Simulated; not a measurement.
# Rb4Y4Ga4, r2SCAN: a self-consistent calculation at fixed positions

Program: an electronic-structure code (development build), plane waves with its own PAW datasets. The cell is a known structure type with other elements put in, at an estimated volume, with no exact symmetry. It was generated, and needn't be a real material.

## Input

Lengths are in Å, energies in eV and positions fractional. Keys for the starting density, mixing and convergence are left out.

```yaml
crystal:
  lattice:
    - [7.81898077, 0.04145604, 0.04460373]
    - [0.02821009, 5.34878558, -0.02337044]
    - [0.04888107, -0.03763701, 8.59695706]
  atoms:
    - { symbol: Rb, position: [0.572665, 0.253305, 0.162357] }
    - { symbol: Rb, position: [0.940644, 0.754338, 0.647015] }
    - { symbol: Rb, position: [0.070114, 0.246218, 0.323292] }
    - { symbol: Rb, position: [0.443556, 0.788877, 0.854413] }
    - { symbol: "Y", position: [0.201472, 0.243183, 0.946552] }
    - { symbol: "Y", position: [0.313141, 0.781621, 0.460637] }
    - { symbol: "Y", position: [0.677509, 0.268247, 0.541541] }
    - { symbol: "Y", position: [0.782022, 0.754626, 0.038955] }
    - { symbol: Ga, position: [0.584922, 0.227036, 0.833241] }
    - { symbol: Ga, position: [0.886125, 0.787705, 0.302919] }
    - { symbol: Ga, position: [0.129421, 0.199702, 0.650329] }
    - { symbol: Ga, position: [0.37715, 0.718075, 0.173646] }
kpoints:
  mp_grid: { grid: [3, 4, 2], shift: [0.0, 0.5, 0.5] }
magnetization:
  spin_polarized: false
scf:
  occupations: { method: cold, width: 0.183 }
  lower_state_search: "off"
hamiltonian:
  pseudopotentials: { kind: paw }
  xc: r2scan
basis:
  ecutwfc: 500
```

## Result

- Free energy: -43700.0828 eV per cell, -3641.6736 eV per atom (its zero depends on the PAW datasets)
- Energy extrapolated to zero smearing: -43700.0808 eV per cell
- Valence electrons: 132
- k-points at the start of the run: 12
- Spin: not polarised

Electrons near each atom are the smooth valence density's integral over a sphere (radii in Å: Rb 1.40, Y 1.40, Ga 1.40). The spheres may overlap, only waves up to 11 Å⁻¹ are summed, and the values aren't ionic charges.

| Atom | Electrons |
|---|---|
| Rb 1 | 7.62 |
| Rb 2 | 7.59 |
| Rb 3 | 7.61 |
| Rb 4 | 7.69 |
| Y 5 | 8.86 |
| Y 6 | 8.90 |
| Y 7 | 8.83 |
| Y 8 | 8.96 |
| Ga 9 | 12.17 |
| Ga 10 | 12.12 |
| Ga 11 | 12.08 |
| Ga 12 | 12.11 |

Long-wave Fourier components of the smooth valence density, as its integral over the cell times exp(-iG·r), in electrons:

| h k l | d, Å | Re | Im |
|---|---|---|---|
| 0 0 1 | 8.596 | 1.08 | -2.22 |
| 1 0 0 | 7.818 | -4.80 | -2.95 |
| 1 0 1 | 5.817 | -17.2 | -0.86 |
| 1 0 -1 | 5.751 | -21.9 | 5.50 |
| 0 1 0 | 5.348 | 8.82 | -0.17 |
| 0 1 -1 | 4.559 | -28.0 | -2.55 |
| 0 1 1 | 4.523 | 22.9 | 6.30 |
| 1 1 0 | 4.436 | 0.78 | 1.15 |
| 1 -1 0 | 4.393 | 6.14 | -3.47 |
| 0 0 2 | 4.298 | -8.59 | -2.75 |
| 1 1 -1 | 3.944 | -11.8 | 8.78 |
| 1 1 1 | 3.941 | -7.50 | -1.34 |
| 1 -1 1 | 3.933 | 11.4 | 1.74 |
| 2 0 0 | 3.909 | 0.67 | -1.80 |

This state isn't known to be the ground state.
